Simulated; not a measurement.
# CuLu, PBE: a self-consistent calculation at fixed positions

Program: an electronic-structure code (development build), plane waves with its own PAW datasets. The cell is a known structure type with other elements put in, at an estimated volume. It was generated, and needn't be a real material.

## Input

Lengths are in Å, energies in eV and positions fractional. Keys for the starting density, mixing and convergence are left out.

```yaml
crystal:
  lattice:
    - [3.406226, 0.0, 0.0]
    - [0.0, 3.406226, 0.0]
    - [0.0, 0.0, 3.406226]
  atoms:
    - { symbol: Cu, position: [0.0, 0.0, 0.0] }
    - { symbol: Lu, position: [0.5, 0.5, 0.5] }
kpoints:
  mp_grid: { grid: [5, 5, 5], shift: [0.0, 0.0, 0.0] }
magnetization:
  spin_polarized: false
scf:
  occupations: { method: fermi_dirac }
  lower_state_search: "off"
hamiltonian:
  pseudopotentials: { kind: paw }
  xc: pbe
basis:
  ecutwfc: 420
```

## Result

- Free energy: -21358.2292 eV per cell, -10679.1146 eV per atom (its zero depends on the PAW datasets)
- Energy extrapolated to zero smearing: -21358.2170 eV per cell
- Valence electrons: 44
- k-points at the start of the run: 10
- Spin: not polarised

Electrons near each atom are the smooth valence density's integral over a sphere (radii in Å: Cu 1.40, Lu 1.40). The spheres may overlap, only waves up to 11 Å⁻¹ are summed, and the values aren't ionic charges.

| Atom | Electrons |
|---|---|
| Cu 1 | 18.49 |
| Lu 2 | 22.78 |

Long-wave Fourier components of the smooth valence density, as its integral over the cell times exp(-iG·r), in electrons:

| h k l | d, Å | Re | Im |
|---|---|---|---|
| 0 0 1 | 3.406 | -2.97 | 0.00 |
| 0 1 0 | 3.406 | -2.97 | 0.00 |
| 1 0 0 | 3.406 | -2.97 | 0.00 |
| 0 1 1 | 2.409 | 27.7 | 0.00 |
| 0 1 -1 | 2.409 | 27.7 | 0.00 |
| 1 0 1 | 2.409 | 27.7 | 0.00 |
| 1 0 -1 | 2.409 | 27.7 | 0.00 |
| 1 1 0 | 2.409 | 27.7 | 0.00 |
| 1 -1 0 | 2.409 | 27.7 | 0.00 |
| 1 1 1 | 1.967 | -1.29 | 0.00 |
| 1 1 -1 | 1.967 | -1.29 | 0.00 |
| 1 -1 1 | 1.967 | -1.29 | 0.00 |
| 1 -1 -1 | 1.967 | -1.29 | 0.00 |
| 0 0 2 | 1.703 | 20.2 | 0.00 |

This state isn't known to be the ground state.
